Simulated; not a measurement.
# Lu4Ge4Mn4, PBE: a self-consistent calculation at fixed positions

Program: an electronic-structure code (development build), plane waves with its own PAW datasets. The cell is a known structure type with other elements put in, then strained and with its atoms displaced. It was generated, and needn't be a real material.

## Input

Lengths are in Å, energies in eV and positions fractional. Keys for the starting density, mixing and convergence are left out.

```yaml
crystal:
  lattice:
    - [6.719074, 0.001324, -0.000434]
    - [0.000769, 4.005403, -0.014454]
    - [-0.000499, -0.028598, 7.797161]
  atoms:
    - { symbol: Lu, position: [0.024025, 0.246332, 0.692588] }
    - { symbol: Lu, position: [0.47467, 0.749504, 0.17239] }
    - { symbol: Lu, position: [0.52868, 0.245717, 0.81838] }
    - { symbol: Lu, position: [0.966421, 0.762365, 0.321801] }
    - { symbol: Ge, position: [0.264648, 0.243618, 0.389251] }
    - { symbol: Ge, position: [0.220265, 0.751931, 0.877145] }
    - { symbol: Ge, position: [0.772882, 0.265071, 0.128817] }
    - { symbol: Ge, position: [0.721732, 0.755144, 0.621712] }
    - { symbol: Mn, position: [0.137693, 0.250211, 0.054527] }
    - { symbol: Mn, position: [0.36037, 0.74738, 0.556488] }
    - { symbol: Mn, position: [0.630991, 0.236742, 0.442079] }
    - { symbol: Mn, position: [0.858992, 0.740333, 0.94107] }
kpoints:
  mp_grid: { grid: [3, 5, 3], shift: [0.0, 0.0, 0.5] }
magnetization:
  spin_polarized: false
scf:
  occupations: { method: fermi_dirac }
  lower_state_search: "off"
hamiltonian:
  pseudopotentials: { kind: paw }
  xc: pbe
basis:
  ecutwfc: 420
```

## Result

- Free energy: -91709.0826 eV per cell, -7642.4236 eV per atom (its zero depends on the PAW datasets)
- Energy extrapolated to zero smearing: -91708.7799 eV per cell
- Valence electrons: 216
- k-points at the start of the run: 23
- Spin: not polarised

Electrons near each atom are the smooth valence density's integral over a sphere (radii in Å: Lu 1.40, Ge 1.40, Mn 1.40). The spheres may overlap, only waves up to 11 Å⁻¹ are summed, and the values aren't ionic charges.

| Atom | Electrons |
|---|---|
| Lu 1 | 22.99 |
| Lu 2 | 22.93 |
| Lu 3 | 22.96 |
| Lu 4 | 22.95 |
| Ge 5 | 13.29 |
| Ge 6 | 13.35 |
| Ge 7 | 13.32 |
| Ge 8 | 13.32 |
| Mn 9 | 14.58 |
| Mn 10 | 14.61 |
| Mn 11 | 14.60 |
| Mn 12 | 14.60 |

Long-wave Fourier components of the smooth valence density, as its integral over the cell times exp(-iG·r), in electrons:

| h k l | d, Å | Re | Im |
|---|---|---|---|
| 0 0 1 | 7.797 | 1.19 | 2.02 |
| 1 0 0 | 6.719 | 0.15 | 1.46 |
| 1 0 -1 | 5.090 | 0.17 | -0.32 |
| 1 0 1 | 5.090 | 3.09 | 0.57 |
| 0 1 0 | 4.005 | 2.42 | 0.01 |
| 0 0 2 | 3.898 | -12.3 | 1.57 |
| 0 1 -1 | 3.573 | -26.1 | 0.31 |
| 0 1 1 | 3.552 | 19.7 | -0.23 |
| 1 1 0 | 3.441 | -0.70 | -1.07 |
| 1 -1 0 | 3.440 | 1.13 | -0.03 |
| 1 0 -2 | 3.372 | -12.1 | -8.17 |
| 1 0 2 | 3.372 | 5.41 | 0.93 |
| 2 0 0 | 3.360 | 22.4 | -1.48 |
| 1 1 -1 | 3.155 | 2.40 | -3.15 |

This state isn't known to be the ground state.
